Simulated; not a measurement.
# Ga4CaBaSi8, a composed functional: a self-consistent calculation at fixed positions

Program: an electronic-structure code (development build), plane waves with its own PAW datasets. The cell is a known structure type with other elements put in, at an estimated volume. It was generated, and needn't be a real material.

## Input

Lengths are in Å, energies in eV and positions fractional. Keys for the starting density, mixing and convergence are left out.

```yaml
crystal:
  lattice:
    - [0.0, 0.0, 5.721318]
    - [4.574782, -5.104068, 2.860659]
    - [4.574782, 5.104068, -2.860659]
  atoms:
    - { symbol: Ga, position: [0.6284, 0.1244, 0.4588] }
    - { symbol: Ga, position: [0.294, 0.8756, 0.5412] }
    - { symbol: Ga, position: [0.6284, 0.5412, 0.8756] }
    - { symbol: Ga, position: [0.294, 0.4588, 0.1244] }
    - { symbol: Ca, position: [0.9339, 0.5, 0.5] }
    - { symbol: Ba, position: [0.0, 0.0, 0.0] }
    - { symbol: Si, position: [0.2746, 0.1245, 0.4633] }
    - { symbol: Si, position: [0.9358, 0.8755, 0.5367] }
    - { symbol: Si, position: [0.2746, 0.5367, 0.8755] }
    - { symbol: Si, position: [0.9358, 0.4633, 0.1245] }
    - { symbol: Si, position: [0.4086, 0.6704, 0.3296] }
    - { symbol: Si, position: [0.7494, 0.3296, 0.6704] }
    - { symbol: Si, position: [0.581, 0.1872, 0.1872] }
    - { symbol: Si, position: [0.581, 0.8128, 0.8128] }
kpoints:
  mp_grid: { grid: [4, 3, 3], shift: [0.5, 0.0, 0.0] }
magnetization:
  spin_polarized: false
scf:
  occupations: { method: fermi_dirac }
  lower_state_search: "off"
hamiltonian:
  pseudopotentials: { kind: paw }
  xc: { exchange: r2scan, correlation: pbesol }
basis:
  ecutwfc: 500
```

## Result

- Free energy: -28089.4843 eV per cell, -2006.3917 eV per atom (its zero depends on the PAW datasets)
- Energy extrapolated to zero smearing: -28089.3728 eV per cell
- Valence electrons: 104
- k-points at the start of the run: 12
- Spin: not polarised

Electrons near each atom are the smooth valence density's integral over a sphere (radii in Å: Ga 1.40, Ca 1.40, Ba 1.40, Si 1.40). The spheres may overlap, only waves up to 11 Å⁻¹ are summed, and the values aren't ionic charges.

| Atom | Electrons |
|---|---|
| Ga 1 | 13.52 |
| Ga 2 | 13.52 |
| Ga 3 | 13.52 |
| Ga 4 | 13.52 |
| Ca 5 | 8.78 |
| Ba 6 | 7.47 |
| Si 7 | 3.90 |
| Si 8 | 3.90 |
| Si 9 | 3.90 |
| Si 10 | 3.90 |
| Si 11 | 3.90 |
| Si 12 | 3.90 |
| Si 13 | 3.72 |
| Si 14 | 3.72 |

Long-wave Fourier components of the smooth valence density, as its integral over the cell times exp(-iG·r), in electrons:

| h k l | d, Å | Re | Im |
|---|---|---|---|
| 0 0 1 | 6.813 | -9.29 | 0.00 |
| 0 1 0 | 6.813 | -9.29 | 0.00 |
| 0 1 -1 | 5.104 | -11.5 | 0.00 |
| 1 0 0 | 4.991 | -10.7 | -1.55 |
| 1 1 -1 | 4.991 | -10.7 | -1.54 |
| 1 0 -1 | 4.851 | 10.8 | -0.07 |
| 1 1 0 | 4.851 | 10.8 | -0.07 |
| 0 1 1 | 4.575 | -31.2 | 0.00 |
| 1 0 1 | 3.516 | -8.26 | -2.89 |
| 1 1 -2 | 3.516 | -8.26 | -2.89 |
| 1 2 -1 | 3.516 | -8.26 | -2.89 |
| 1 -1 0 | 3.516 | -8.26 | -2.89 |
| 0 0 2 | 3.407 | 26.5 | 0.00 |
| 0 2 0 | 3.407 | 26.5 | 0.00 |

This state isn't known to be the ground state.
